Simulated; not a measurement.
# O6Ba2MoMn, r2SCAN: a self-consistent calculation at fixed positions

Program: an electronic-structure code (development build), plane waves with its own PAW datasets. The cell is strained, with displaced atoms. It was generated, and needn't be a real material.

## Input

Lengths are in Å, energies in eV and positions fractional. Keys for the starting density, mixing and convergence are left out.

```yaml
crystal:
  lattice:
    - [-0.068709, 4.104829, 4.082732]
    - [4.10944, -0.066187, 4.08021]
    - [4.09663, 4.089497, -0.053377]
  atoms:
    - { symbol: O, position: [0.749472, 0.232737, 0.282121] }
    - { symbol: O, position: [0.222253, 0.801526, 0.226772] }
    - { symbol: O, position: [0.257165, 0.798231, 0.699813] }
    - { symbol: O, position: [0.753693, 0.208576, 0.767854] }
    - { symbol: O, position: [0.291492, 0.247746, 0.711126] }
    - { symbol: O, position: [0.73116, 0.750271, 0.283709] }
    - { symbol: Ba, position: [0.266976, 0.270981, 0.22895] }
    - { symbol: Ba, position: [0.744105, 0.762365, 0.744594] }
    - { symbol: Mo, position: [0.498149, 0.520959, 0.474798] }
    - { symbol: Mn, position: [0.017083, 0.971451, 0.00776] }
kpoints:
  mp_grid: { grid: [4, 4, 4], shift: [0.5, 0.0, 0.5] }
magnetization:
  spin_polarized: false
scf:
  occupations: { method: fermi_dirac }
  lower_state_search: "off"
hamiltonian:
  pseudopotentials: { kind: paw }
  xc: r2scan
basis:
  ecutwfc: 500
```

## Result

- Free energy: -24218.8146 eV per cell, -2421.8815 eV per atom (its zero depends on the PAW datasets)
- Energy extrapolated to zero smearing: -24218.7254 eV per cell
- Valence electrons: 85
- k-points at the start of the run: 32
- Spin: not polarised

Electrons near each atom are the smooth valence density's integral over a sphere (radii in Å: O 0.95, Ba 1.40, Mo 1.40, Mn 1.40). The spheres may overlap, only waves up to 11 Å⁻¹ are summed, and the values aren't ionic charges.

| Atom | Electrons |
|---|---|
| O 1 | 5.66 |
| O 2 | 5.72 |
| O 3 | 5.66 |
| O 4 | 5.62 |
| O 5 | 5.67 |
| O 6 | 5.72 |
| Ba 7 | 7.38 |
| Ba 8 | 7.38 |
| Mo 9 | 12.87 |
| Mn 10 | 14.97 |

Long-wave Fourier components of the smooth valence density, as its integral over the cell times exp(-iG·r), in electrons:

| h k l | d, Å | Re | Im |
|---|---|---|---|
| 1 0 0 | 4.796 | -0.15 | -1.15 |
| 0 1 0 | 4.792 | 7.07 | 3.22 |
| 0 0 1 | 4.773 | -1.04 | -2.27 |
| 1 1 1 | 4.691 | 2.21 | -0.15 |
| 0 1 1 | 4.136 | 20.7 | 2.59 |
| 1 0 1 | 4.129 | 21.0 | -1.88 |
| 1 1 0 | 4.108 | 21.0 | 1.14 |
| 1 -1 0 | 2.952 | 15.3 | -3.60 |
| 1 0 -1 | 2.935 | 16.1 | -0.53 |
| 0 1 -1 | 2.931 | 14.4 | -1.76 |
| 1 2 1 | 2.895 | 14.2 | 2.36 |
| 2 1 1 | 2.894 | 14.9 | -1.95 |
| 1 1 2 | 2.894 | 14.7 | 0.41 |
| 1 -1 -1 | 2.513 | 2.58 | -1.59 |

This state isn't known to be the ground state.
